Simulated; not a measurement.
# O4K2F2S2, a composed functional: a self-consistent calculation at fixed positions

Program: an electronic-structure code (development build), plane waves with its own PAW datasets. The cell matches entry 1521393 of the Crystallography Open Database, at 1.001 times its volume per atom.

## Input

Lengths are in Å, energies in eV and positions fractional. Keys for the starting density, mixing and convergence are left out.

```yaml
crystal:
  lattice:
    - [6.963969, 0.0, 0.0]
    - [0.0, 5.664602, 0.0]
    - [-1.418911, 0.0, 4.438015]
  atoms:
    - { symbol: O, position: [0.6891, 0.0363, 0.3323] }
    - { symbol: O, position: [0.3109, 0.5363, 0.6677] }
    - { symbol: O, position: [0.3109, 0.9637, 0.6677] }
    - { symbol: O, position: [0.6891, 0.4637, 0.3323] }
    - { symbol: K, position: [0.2894, 0.25, 0.1517] }
    - { symbol: K, position: [0.7106, 0.75, 0.8483] }
    - { symbol: F, position: [0.8814, 0.25, 0.7818] }
    - { symbol: F, position: [0.1186, 0.75, 0.2182] }
    - { symbol: S, position: [0.8278, 0.25, 0.4245] }
    - { symbol: S, position: [0.1722, 0.75, 0.5755] }
kpoints:
  mp_grid: { grid: [2, 2, 3], shift: [0, 0, 0] }
magnetization:
  spin_polarized: false
scf:
  occupations: { method: fermi_dirac, width: 0.0115 }
hamiltonian:
  pseudopotentials: { kind: paw }
  xc: { exchange: pbe, correlation: pbe, exx: { coeff: 0.288 } }
basis:
  ecutwfc: 420
```

## Result

The hybrid ran on the mesh above. Its free energy and density were then corrected to a 3×3×4 mesh, by adding the change that a PBE run showed between the two meshes.

- Free energy: -8770.9136 eV per cell, -877.0914 eV per atom (its zero depends on the PAW datasets)
- Valence electrons: 68
- k-points at the start of the run: 8
- Spin: not polarised

Electrons near each atom are the smooth valence density's integral over a sphere (radii in Å: O 0.95, K 1.40, F 0.96, S 1.32). The spheres may overlap, only waves up to 11 Å⁻¹ are summed, and the values aren't ionic charges.

| Atom | Electrons |
|---|---|
| O 1 | 5.87 |
| O 2 | 5.87 |
| O 3 | 5.87 |
| O 4 | 5.87 |
| K 5 | 7.82 |
| K 6 | 7.82 |
| F 7 | 6.86 |
| F 8 | 6.86 |
| S 9 | 7.94 |
| S 10 | 7.94 |

Long-wave Fourier components of the smooth valence density, as its integral over the cell times exp(-iG·r), in electrons:

| h k l | d, Å | Re | Im |
|---|---|---|---|
| 1 0 0 | 6.633 | 1.89 | 0.00 |
| 0 0 1 | 4.438 | -7.24 | 0.00 |
| 1 0 -1 | 4.351 | -1.00 | 0.00 |
| 1 1 0 | 4.308 | 6.51 | 0.00 |
| 1 -1 0 | 4.308 | -6.51 | 0.00 |
| 0 1 1 | 3.494 | -4.61 | 0.00 |
| 0 1 -1 | 3.494 | 4.61 | 0.00 |
| 1 1 -1 | 3.451 | -21.9 | 0.00 |
| 1 -1 -1 | 3.451 | 21.9 | 0.00 |
| 2 0 0 | 3.317 | -25.3 | 0.00 |
| 1 0 1 | 3.258 | 2.73 | 0.00 |
| 2 0 -1 | 3.158 | 19.6 | 0.00 |
| 2 1 0 | 2.862 | 15.9 | 0.00 |
| 2 -1 0 | 2.862 | -15.9 | 0.00 |

This state isn't known to be the ground state.
